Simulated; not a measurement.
# CoTiSn, a composed functional: a self-consistent calculation at fixed positions

Program: an electronic-structure code (development build), plane waves with its own PAW datasets. The cell is a known structure type with other elements put in, at an estimated volume. It was generated, and needn't be a real material.

## Input

Lengths are in Å, energies in eV and positions fractional. Keys for the starting density, mixing and convergence are left out.

```yaml
crystal:
  lattice:
    - [0.0, 2.91377, 2.91377]
    - [2.91377, 0.0, 2.91377]
    - [2.91377, 2.91377, 0.0]
  atoms:
    - { symbol: Co, position: [0.5, 0.5, 0.5], spin: 3.0 }
    - { symbol: Ti, position: [0.25, 0.25, 0.25], spin: 1.0 }
    - { symbol: Sn, position: [0.0, 0.0, 0.0] }
kpoints:
  mp_grid: { grid: [3, 3, 3], shift: [0, 0, 0] }
magnetization:
  spin_polarized: true
scf:
  occupations: { method: fermi_dirac }
  lower_state_search: full
hamiltonian:
  pseudopotentials: { kind: paw }
  xc: { preset: r2scan0, exx: 0.274 }
basis:
  ecutwfc: 500
```

## Result

The hybrid ran on the mesh above. Its density was then corrected to a 5×5×5 mesh, by adding the change that an r2SCAN run showed between the two meshes.

- Free energy: -13668.7206 eV per cell, -4556.2402 eV per atom (its zero depends on the PAW datasets)
- Energy extrapolated to zero smearing: -13668.7195 eV per cell
- Valence electrons: 43
- Spin: collinear
- Total spin moment of the cell: about 1.7 μB

Electrons near each atom are the smooth valence density's integral over a sphere (radii in Å: Co 1.39, Ti 1.40, Sn 1.40). The spheres may overlap, only waves up to 11 Å⁻¹ are summed, and the values aren't ionic charges. The spin moments are the program's own, from other spheres that don't overlap.

| Atom | Electrons | Spin moment, μB |
|---|---|---|
| Co 1 | 16.66 | 1.91 |
| Ti 2 | 11.46 | -0.18 |
| Sn 3 | 12.86 | -0.01 |

Long-wave Fourier components of the smooth valence density, as its integral over the cell times exp(-iG·r), in electrons:

| h k l | d, Å | Re | Im |
|---|---|---|---|
| 0 0 1 | 3.365 | -4.27 | -7.87 |
| 0 1 0 | 3.365 | -4.27 | -7.86 |
| 1 0 0 | 3.365 | -4.27 | -7.87 |
| 1 1 1 | 3.365 | -4.27 | 7.86 |
| 0 1 1 | 2.914 | 13.3 | 0.00 |
| 1 0 1 | 2.914 | 13.3 | 0.00 |
| 1 1 0 | 2.914 | 13.3 | 0.00 |
| 0 1 -1 | 2.060 | 20.2 | 0.00 |
| 1 0 -1 | 2.060 | 20.2 | 0.00 |
| 1 1 2 | 2.060 | 20.2 | 0.00 |
| 1 2 1 | 2.060 | 20.2 | 0.00 |
| 1 -1 0 | 2.060 | 20.2 | 0.00 |
| 2 1 1 | 2.060 | 20.2 | 0.00 |
| 0 1 2 | 1.757 | -4.23 | 3.93 |

This state isn't known to be the ground state.
